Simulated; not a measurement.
# Ag4Sr2F6, a composed functional: a self-consistent calculation at fixed positions

Program: an electronic-structure code (development build), plane waves with its own PAW datasets. The cell is a known structure type with other elements put in, at an estimated volume. It was generated, and needn't be a real material.

## Input

Lengths are in Å, energies in eV and positions fractional. Keys for the starting density, mixing and convergence are left out.

```yaml
crystal:
  lattice:
    - [4.157453, 0.0, 0.0]
    - [0.0, 11.369965, 0.0]
    - [0.0, 0.0, 3.510598]
  atoms:
    - { symbol: Ag, position: [0.75, 0.0711, 0.2456] }
    - { symbol: Ag, position: [0.75, 0.4289, 0.2456] }
    - { symbol: Ag, position: [0.25, 0.9289, 0.7544] }
    - { symbol: Ag, position: [0.25, 0.5711, 0.7544] }
    - { symbol: Sr, position: [0.25, 0.25, 0.753] }
    - { symbol: Sr, position: [0.75, 0.75, 0.247] }
    - { symbol: F, position: [0.25, 0.0698, 0.24] }
    - { symbol: F, position: [0.25, 0.4302, 0.24] }
    - { symbol: F, position: [0.75, 0.9302, 0.76] }
    - { symbol: F, position: [0.75, 0.5698, 0.76] }
    - { symbol: F, position: [0.75, 0.25, 0.5095] }
    - { symbol: F, position: [0.25, 0.75, 0.4905] }
kpoints:
  mp_grid: { grid: [4, 2, 5], shift: [0.0, 0.0, 0.5] }
magnetization:
  spin_polarized: false
scf:
  occupations: { method: fermi_dirac }
  lower_state_search: "off"
hamiltonian:
  pseudopotentials: { kind: paw }
  xc: { exchange: r2scan, correlation: pbesol }
basis:
  ecutwfc: 500
```

## Result

- Free energy: -42443.0819 eV per cell, -3536.9235 eV per atom (its zero depends on the PAW datasets)
- Energy extrapolated to zero smearing: -42443.0525 eV per cell
- Valence electrons: 138
- k-points at the start of the run: 18
- Spin: not polarised

Electrons near each atom are the smooth valence density's integral over a sphere (radii in Å: Ag 1.40, Sr 1.40, F 0.96). The spheres may overlap, only waves up to 11 Å⁻¹ are summed, and the values aren't ionic charges.

| Atom | Electrons |
|---|---|
| Ag 1 | 18.29 |
| Ag 2 | 18.29 |
| Ag 3 | 18.29 |
| Ag 4 | 18.29 |
| Sr 5 | 8.12 |
| Sr 6 | 8.12 |
| F 7 | 6.81 |
| F 8 | 6.81 |
| F 9 | 6.81 |
| F 10 | 6.81 |
| F 11 | 6.82 |
| F 12 | 6.82 |

Long-wave Fourier components of the smooth valence density, as its integral over the cell times exp(-iG·r), in electrons:

| h k l | d, Å | Re | Im |
|---|---|---|---|
| 0 2 0 | 5.685 | 30.6 | 0.00 |
| 1 1 0 | 3.905 | 15.6 | 0.00 |
| 1 -1 0 | 3.905 | -15.6 | 0.00 |
| 0 0 1 | 3.511 | -8.47 | 0.00 |
| 0 1 1 | 3.354 | -22.1 | 0.00 |
| 0 1 -1 | 3.354 | 22.1 | 0.00 |
| 0 2 1 | 2.987 | 12.6 | 0.00 |
| 0 2 -1 | 2.987 | 12.6 | 0.00 |
| 0 4 0 | 2.842 | 4.70 | 0.00 |
| 1 3 0 | 2.801 | 24.5 | 0.00 |
| 1 -3 0 | 2.801 | -24.5 | 0.00 |
| 1 0 1 | 2.682 | 33.5 | 0.00 |
| 1 0 -1 | 2.682 | -33.5 | 0.00 |
| 1 1 1 | 2.611 | -10.2 | 0.00 |

This state isn't known to be the ground state.
